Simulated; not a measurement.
# SnSe4Cu2Hg, PBE: a self-consistent calculation at fixed positions

Program: an electronic-structure code (development build), plane waves with its own PAW datasets. The cell matches entry 1531986 of the Crystallography Open Database, at 0.973 times its volume per atom.

## Input

Lengths are in Å, energies in eV and positions fractional. Keys for the starting density, mixing and convergence are left out.

```yaml
crystal:
  lattice:
    - [0.0, 5.7764, 0.0]
    - [5.7764, 0.0, 0.0]
    - [2.8882, 2.8882, -5.657627]
  atoms:
    - { symbol: Sn, position: [0.5, 0.5, 0.0] }
    - { symbol: Se, position: [0.3973, 0.3973, 0.7236] }
    - { symbol: Se, position: [0.6027, 0.1209, 0.2764] }
    - { symbol: Se, position: [0.8791, 0.8791, 0.7236] }
    - { symbol: Se, position: [0.1209, 0.6027, 0.2764] }
    - { symbol: Cu, position: [0.75, 0.25, 0.5] }
    - { symbol: Cu, position: [0.25, 0.75, 0.5] }
    - { symbol: Hg, position: [0.0, 0.0, 0.0] }
kpoints:
  mp_grid: { grid: [4, 4, 3], shift: [0.5, 0.5, 0.0] }
magnetization:
  spin_polarized: true
  magnetic_field: -37.11
scf:
  occupations: { method: fermi_dirac, width: 0.0822 }
hamiltonian:
  pseudopotentials: { kind: paw }
  xc: pbe
basis:
  ecutwfc: 420
```

## Result

- Free energy: -54966.1859 eV per cell, -6870.7732 eV per atom (its zero depends on the PAW datasets)
- Energy extrapolated to zero smearing: -54966.1840 eV per cell
- Valence electrons: 136
- k-points at the start of the run: 16
- Spin: collinear, with every site's spin moment under 0.01 μB

Electrons near each atom are the smooth valence density's integral over a sphere (radii in Å: Sn 1.40, Se 1.40, Cu 1.40, Hg 1.40). The spheres may overlap, only waves up to 11 Å⁻¹ are summed, and the values aren't ionic charges.

| Atom | Electrons |
|---|---|
| Sn 1 | 12.38 |
| Se 2 | 15.15 |
| Se 3 | 15.15 |
| Se 4 | 15.15 |
| Se 5 | 15.15 |
| Cu 6 | 18.64 |
| Cu 7 | 18.64 |
| Hg 8 | 18.63 |

Long-wave Fourier components of the smooth valence density, as its integral over the cell times exp(-iG·r), in electrons:

| h k l | d, Å | Re | Im |
|---|---|---|---|
| 0 0 1 | 5.658 | -15.4 | 0.00 |
| 0 1 0 | 5.145 | 3.54 | 0.00 |
| 0 1 1 | 5.145 | 3.54 | 0.00 |
| 1 0 0 | 5.145 | 3.54 | 0.00 |
| 1 0 1 | 5.145 | 3.54 | 0.00 |
| 1 1 1 | 4.085 | -7.23 | 0.00 |
| 1 -1 0 | 4.085 | -7.23 | 0.00 |
| 1 1 0 | 3.312 | 52.6 | 45.4 |
| 1 1 2 | 3.312 | 52.6 | -45.4 |
| 1 -1 1 | 3.312 | 52.6 | 45.4 |
| 1 -1 -1 | 3.312 | 52.6 | -45.4 |
| 0 1 2 | 3.158 | 6.83 | 0.00 |
| 0 1 -1 | 3.158 | 6.83 | 0.00 |
| 1 0 2 | 3.158 | 6.83 | 0.00 |

This state isn't known to be the ground state.
